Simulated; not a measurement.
# Yb2Ge2Te2, PBE: a self-consistent calculation at fixed positions

Program: an electronic-structure code (development build), plane waves with its own PAW datasets. The cell is a known structure type with other elements put in, at an estimated volume. It was generated, and needn't be a real material.

## Input

Lengths are in Å, energies in eV and positions fractional. Keys for the starting density, mixing and convergence are left out.

```yaml
crystal:
  lattice:
    - [0.0, 4.05908436, 0.0]
    - [4.05908436, 0.0, 0.0]
    - [2.02954268, 2.02954268, -8.70056718]
  atoms:
    - { symbol: Yb, position: [0.123, 0.123, 0.754], spin: 1.0 }
    - { symbol: Yb, position: [0.877, 0.877, 0.246], spin: -1.0 }
    - { symbol: Ge, position: [0.5, 0.0, 0.0] }
    - { symbol: Ge, position: [0.0, 0.5, 0.0] }
    - { symbol: Te, position: [0.3123, 0.3123, 0.3754] }
    - { symbol: Te, position: [0.6877, 0.6877, 0.6246] }
kpoints:
  mp_grid: { grid: [5, 5, 2], shift: [0.5, 0.5, 0.0] }
magnetization:
  spin_polarized: true
scf:
  occupations: { method: gaussian, width: 0.0113 }
hamiltonian:
  pseudopotentials: { kind: paw }
  xc: pbe
basis:
  ecutwfc: 420
```

## Result

- Free energy: -50143.8563 eV per cell, -8357.3094 eV per atom (its zero depends on the PAW datasets)
- Energy extrapolated to zero smearing: -50143.8562 eV per cell
- Valence electrons: 108
- k-points at the start of the run: 18
- Spin: collinear, with every site's spin moment under 0.01 μB

Electrons near each atom are the smooth valence density's integral over a sphere (radii in Å: Yb 1.40, Ge 1.40, Te 1.40). The spheres may overlap, only waves up to 11 Å⁻¹ are summed, and the values aren't ionic charges.

| Atom | Electrons |
|---|---|
| Yb 1 | 22.07 |
| Yb 2 | 22.07 |
| Ge 3 | 12.77 |
| Ge 4 | 12.77 |
| Te 5 | 14.17 |
| Te 6 | 14.17 |

Long-wave Fourier components of the smooth valence density, as its integral over the cell times exp(-iG·r), in electrons:

| h k l | d, Å | Re | Im |
|---|---|---|---|
| 0 0 1 | 8.701 | 6.57 | 0.00 |
| 0 0 2 | 4.350 | -16.1 | 0.00 |
| 0 1 0 | 3.953 | 18.2 | 0.00 |
| 0 1 1 | 3.953 | 18.2 | 0.00 |
| 1 0 0 | 3.953 | 18.2 | 0.00 |
| 1 0 1 | 3.953 | 18.2 | 0.00 |
| 0 1 2 | 3.326 | -4.68 | 0.00 |
| 1 0 2 | 3.326 | -4.68 | 0.00 |
| 0 1 -1 | 3.326 | -4.67 | 0.00 |
| 1 0 -1 | 3.326 | -4.67 | 0.00 |
| 0 0 3 | 2.900 | 29.1 | 0.00 |
| 1 1 1 | 2.870 | 31.1 | 0.00 |
| 1 -1 0 | 2.870 | 31.1 | 0.00 |
| 1 1 0 | 2.726 | -29.6 | 0.00 |

This state isn't known to be the ground state.
